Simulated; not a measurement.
# Br2I2Hf2, r2SCAN: a self-consistent calculation at fixed positions

Program: an electronic-structure code (development build), plane waves with its own PAW datasets. The cell is a known structure type with other elements put in, at an estimated volume. It was generated, and needn't be a real material.

## Input

Lengths are in Å, energies in eV and positions fractional. Keys for the starting density, mixing and convergence are left out.

```yaml
crystal:
  lattice:
    - [4.765415, 0.0, 0.0]
    - [0.0, 4.122232, 0.0]
    - [0.0, 0.0, 10.00662]
  atoms:
    - { symbol: Br, position: [0.25, 0.25, 0.3393] }
    - { symbol: Br, position: [0.75, 0.75, 0.6607] }
    - { symbol: I, position: [0.25, 0.25, 0.959] }
    - { symbol: I, position: [0.75, 0.75, 0.041] }
    - { symbol: Hf, position: [0.25, 0.75, 0.1] }
    - { symbol: Hf, position: [0.75, 0.25, 0.9] }
kpoints:
  mp_grid: { grid: [4, 5, 2], shift: [0.0, 0.5, 0.5] }
magnetization:
  spin_polarized: false
scf:
  occupations: { method: fermi_dirac }
  lower_state_search: "off"
hamiltonian:
  pseudopotentials: { kind: paw }
  xc: r2scan
total_charge: 1
basis:
  ecutwfc: 500
```

## Result

- Free energy: -52109.4568 eV per cell, -8684.9095 eV per atom (its zero depends on the PAW datasets)
- Energy extrapolated to zero smearing: -52109.3809 eV per cell
- Valence electrons: 99
- k-points at the start of the run: 9
- Spin: not polarised

Electrons near each atom are the smooth valence density's integral over a sphere (radii in Å: Br 1.40, I 1.40, Hf 1.40). The spheres may overlap, only waves up to 11 Å⁻¹ are summed, and the values aren't ionic charges.

| Atom | Electrons |
|---|---|
| Br 1 | 5.85 |
| Br 2 | 5.85 |
| I 3 | 15.82 |
| I 4 | 15.82 |
| Hf 5 | 24.53 |
| Hf 6 | 24.53 |

Long-wave Fourier components of the smooth valence density, as its integral over the cell times exp(-iG·r), in electrons:

| h k l | d, Å | Re | Im |
|---|---|---|---|
| 0 0 1 | 10.007 | 63.9 | 0.00 |
| 0 0 2 | 5.003 | 33.1 | 0.00 |
| 1 0 1 | 4.302 | -25.6 | 0.00 |
| 1 0 -1 | 4.302 | 25.6 | 0.00 |
| 0 1 1 | 3.812 | 22.4 | 0.00 |
| 0 1 -1 | 3.812 | -22.4 | 0.00 |
| 1 0 2 | 3.451 | -18.7 | 0.00 |
| 1 0 -2 | 3.451 | 18.7 | 0.00 |
| 0 0 3 | 3.336 | 11.5 | 0.00 |
| 0 1 2 | 3.182 | 50.3 | 0.00 |
| 0 1 -2 | 3.182 | -50.3 | 0.00 |
| 1 1 0 | 3.118 | 8.81 | 0.00 |
| 1 -1 0 | 3.118 | -8.81 | 0.00 |
| 1 1 1 | 2.977 | 11.5 | 0.00 |

This state isn't known to be the ground state.
